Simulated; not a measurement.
# SnTmPd2, r2SCAN: a self-consistent calculation at fixed positions

Program: an electronic-structure code (development build), plane waves with its own PAW datasets. The cell is a known structure type with other elements put in, at an estimated volume. It was generated, and needn't be a real material.

## Input

Lengths are in Å, energies in eV and positions fractional. Keys for the starting density, mixing and convergence are left out.

```yaml
crystal:
  lattice:
    - [0.0, 3.36068969, 3.36068969]
    - [3.36068969, 0.0, 3.36068969]
    - [3.36068969, 3.36068969, 0.0]
  atoms:
    - { symbol: Sn, position: [0.5, 0.5, 0.5] }
    - { symbol: Tm, position: [0.0, 0.0, 0.0] }
    - { symbol: Pd, position: [0.25, 0.25, 0.25] }
    - { symbol: Pd, position: [0.75, 0.75, 0.75] }
kpoints:
  mp_grid: { grid: [5, 5, 5], shift: [0.0, 0.0, 0.0] }
magnetization:
  spin_polarized: true
scf:
  occupations: { method: cold, width: 0.0167 }
hamiltonian:
  pseudopotentials: { kind: paw }
  xc: r2scan
basis:
  ecutwfc: 500
```

## Result

- Free energy: -32936.3949 eV per cell, -8234.0987 eV per atom (its zero depends on the PAW datasets)
- Energy extrapolated to zero smearing: -32936.3949 eV per cell
- Valence electrons: 73
- k-points at the start of the run: 63 (the crystal's symmetry wasn't imposed)
- Spin: collinear
- Total spin moment of the cell: about 1.8 μB

Electrons near each atom are the smooth valence density's integral over a sphere (radii in Å: Sn 1.40, Tm 1.40, Pd 1.40). The spheres may overlap, only waves up to 11 Å⁻¹ are summed, and the values aren't ionic charges. The spin moments are the program's own, from other spheres that don't overlap.

| Atom | Electrons | Spin moment, μB |
|---|---|---|
| Sn 1 | 12.30 | 0.01 |
| Tm 2 | 20.83 | 1.70 |
| Pd 3 | 17.37 | 0.02 |
| Pd 4 | 17.37 | 0.02 |

Long-wave Fourier components of the smooth valence density, as its integral over the cell times exp(-iG·r), in electrons:

| h k l | d, Å | Re | Im |
|---|---|---|---|
| 0 1 0 | 3.881 | 7.95 | 0.00 |
| 1 0 0 | 3.881 | 7.94 | 0.00 |
| 0 0 1 | 3.881 | 7.95 | 0.00 |
| 1 1 1 | 3.881 | 7.94 | 0.00 |
| 1 1 0 | 3.361 | 0.18 | 0.00 |
| 0 1 1 | 3.361 | 0.18 | 0.00 |
| 1 0 1 | 3.361 | 0.18 | 0.00 |
| 1 -1 0 | 2.376 | 38.4 | 0.00 |
| 1 2 1 | 2.376 | 38.4 | 0.00 |
| 2 1 1 | 2.376 | 38.4 | 0.00 |
| 0 1 -1 | 2.376 | 38.4 | 0.00 |
| 1 0 -1 | 2.376 | 38.4 | 0.00 |
| 1 1 2 | 2.376 | 38.4 | 0.00 |
| 1 2 0 | 2.027 | 6.41 | 0.00 |

This state isn't known to be the ground state. An open f shell has many self-consistent states, and a run often ends in a higher one.
